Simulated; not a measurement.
# Eu2Ge2K2Ti8, PBE: a self-consistent calculation at fixed positions

Program: an electronic-structure code (development build), plane waves with its own PAW datasets. The cell is disordered. It was generated, and needn't be a real material.

## Input

Lengths are in Å, energies in eV and positions fractional. Keys for the starting density, mixing and convergence are left out.

```yaml
crystal:
  lattice:
    - [7.057872, 0.149436, 0.425451]
    - [0.9078, 6.635599, 0.386295]
    - [1.0348, 0.162666, 6.569806]
  atoms:
    - { symbol: Eu, position: [0.867335, 0.948609, 0.28184] }
    - { symbol: Eu, position: [0.515211, 0.811669, 0.132344] }
    - { symbol: Ge, position: [0.367969, 0.022577, 0.590191] }
    - { symbol: Ge, position: [0.929081, 0.543002, 0.564163] }
    - { symbol: K, position: [0.202897, 0.388624, 0.799846] }
    - { symbol: K, position: [0.531728, 0.33076, 0.341856] }
    - { symbol: Ti, position: [0.877739, 0.81159, 0.81505] }
    - { symbol: Ti, position: [0.722182, 0.456702, 0.909045] }
    - { symbol: Ti, position: [0.21024, 0.165109, 0.215877] }
    - { symbol: Ti, position: [0.591327, 0.134542, 0.7892] }
    - { symbol: Ti, position: [0.579561, 0.683493, 0.557485] }
    - { symbol: Ti, position: [0.935187, 0.519011, 0.188916] }
    - { symbol: Ti, position: [0.971479, 0.163626, 0.599032] }
    - { symbol: Ti, position: [0.203495, 0.750558, 0.496781] }
kpoints:
  mp_grid: { grid: [3, 3, 3], shift: [0.0, 0.0, 0.5] }
magnetization:
  spin_polarized: false
scf:
  occupations: { method: fermi_dirac }
  lower_state_search: "off"
hamiltonian:
  pseudopotentials: { kind: paw }
  xc: pbe
basis:
  ecutwfc: 420
```

## Result

- Free energy: -49173.3016 eV per cell, -3512.3787 eV per atom (its zero depends on the PAW datasets)
- Energy extrapolated to zero smearing: -49172.3481 eV per cell
- Valence electrons: 176
- k-points at the start of the run: 14
- Spin: not polarised

Electrons near each atom are the smooth valence density's integral over a sphere (radii in Å: Eu 1.40, Ge 1.40, K 1.40, Ti 1.40). The spheres may overlap, only waves up to 11 Å⁻¹ are summed, and the values aren't ionic charges.

| Atom | Electrons |
|---|---|
| Eu 1 | 14.93 |
| Eu 2 | 14.99 |
| Ge 3 | 13.25 |
| Ge 4 | 13.55 |
| K 5 | 8.10 |
| K 6 | 8.09 |
| Ti 7 | 10.99 |
| Ti 8 | 10.98 |
| Ti 9 | 10.78 |
| Ti 10 | 10.89 |
| Ti 11 | 10.96 |
| Ti 12 | 10.85 |
| Ti 13 | 10.97 |
| Ti 14 | 11.04 |

Long-wave Fourier components of the smooth valence density, as its integral over the cell times exp(-iG·r), in electrons:

| h k l | d, Å | Re | Im |
|---|---|---|---|
| 1 0 0 | 6.837 | 6.36 | 17.2 |
| 0 1 0 | 6.606 | 7.22 | 10.7 |
| 0 0 1 | 6.481 | -24.6 | 2.79 |
| 1 0 1 | 5.266 | -13.5 | 12.1 |
| 1 1 0 | 5.127 | -25.7 | -14.5 |
| 0 1 1 | 4.798 | 0.90 | -11.3 |
| 1 1 1 | 4.498 | -12.6 | 1.22 |
| 0 1 -1 | 4.472 | -12.8 | 0.90 |
| 1 -1 0 | 4.447 | -2.02 | -10.3 |
| 1 0 -1 | 4.290 | -4.30 | 15.2 |
| 1 -1 1 | 3.820 | 15.4 | -6.14 |
| 1 1 -1 | 3.669 | -1.27 | 7.67 |
| 1 -1 -1 | 3.530 | -1.29 | 16.1 |
| 2 0 0 | 3.419 | 15.1 | 13.6 |

This state isn't known to be the ground state.
